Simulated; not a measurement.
# Mn2DySi2, PBE: a self-consistent calculation at fixed positions

Program: an electronic-structure code (development build), plane waves with its own PAW datasets. The cell matches entry 1541355 of the Crystallography Open Database, at 1.034 times its volume per atom.

## Input

Lengths are in Å, energies in eV and positions fractional. Keys for the starting density, mixing and convergence are left out.

```yaml
crystal:
  lattice:
    - [-1.97970854, 1.97970854, 5.27787467]
    - [1.97970854, -1.97970854, 5.27787467]
    - [1.97970854, 1.97970854, -5.27787467]
  atoms:
    - { symbol: Mn, position: [0.75, 0.25, 0.5], spin: 4.5 }
    - { symbol: Mn, position: [0.25, 0.75, 0.5], spin: -4.5 }
    - { symbol: Dy, position: [0.0, 0.0, 0.0], spin: 5.0 }
    - { symbol: Si, position: [0.375, 0.375, 0.0] }
    - { symbol: Si, position: [0.625, 0.625, 0.0] }
kpoints:
  mp_grid: { grid: [5, 5, 6], shift: [0.0, 0.0, 0.5] }
magnetization:
  spin_polarized: true
scf:
  occupations: { method: methfessel_paxton, width: 0.15 }
hamiltonian:
  pseudopotentials: { kind: paw }
  xc: pbe
basis:
  ecutwfc: 420
```

## Result

- Free energy: -19677.4532 eV per cell, -3935.4906 eV per atom (its zero depends on the PAW datasets)
- Energy extrapolated to zero smearing: -19677.4504 eV per cell
- Valence electrons: 58
- k-points at the start of the run: 75 (the crystal's symmetry wasn't imposed)
- Spin: collinear
- Total spin moment of the cell: about 1.1 μB

Electrons near each atom are the smooth valence density's integral over a sphere (radii in Å: Mn 1.40, Dy 1.40, Si 1.40). The spheres may overlap, only waves up to 11 Å⁻¹ are summed, and the values aren't ionic charges. The spin moments are the program's own, from other spheres that don't overlap.

| Atom | Electrons | Spin moment, μB |
|---|---|---|
| Mn 1 | 14.75 | -1.88 |
| Mn 2 | 14.75 | -1.88 |
| Dy 3 | 17.77 | 4.77 |
| Si 4 | 3.70 | 0.07 |
| Si 5 | 3.70 | 0.07 |

Long-wave Fourier components of the smooth valence density, as its integral over the cell times exp(-iG·r), in electrons:

| h k l | d, Å | Re | Im |
|---|---|---|---|
| 1 1 -1 | 5.278 | -9.68 | 0.00 |
| 0 1 0 | 3.707 | 11.9 | 0.00 |
| 0 1 -1 | 3.707 | 11.9 | 0.00 |
| 1 0 0 | 3.707 | 11.9 | 0.00 |
| 1 0 -1 | 3.707 | 11.9 | 0.00 |
| 0 0 1 | 2.800 | -6.23 | 0.00 |
| 1 -1 0 | 2.800 | -6.23 | 0.00 |
| 2 2 -2 | 2.639 | 28.9 | 0.00 |
| 1 2 -2 | 2.630 | 12.3 | 0.00 |
| 1 2 -1 | 2.630 | 12.3 | 0.00 |
| 2 1 -2 | 2.630 | 12.3 | 0.00 |
| 2 1 -1 | 2.630 | 12.3 | 0.00 |
| 0 2 -1 | 2.473 | 28.8 | 0.00 |
| 1 1 0 | 2.473 | 28.8 | 0.00 |

This state isn't known to be the ground state. An open f shell has many self-consistent states, and a run often ends in a higher one.
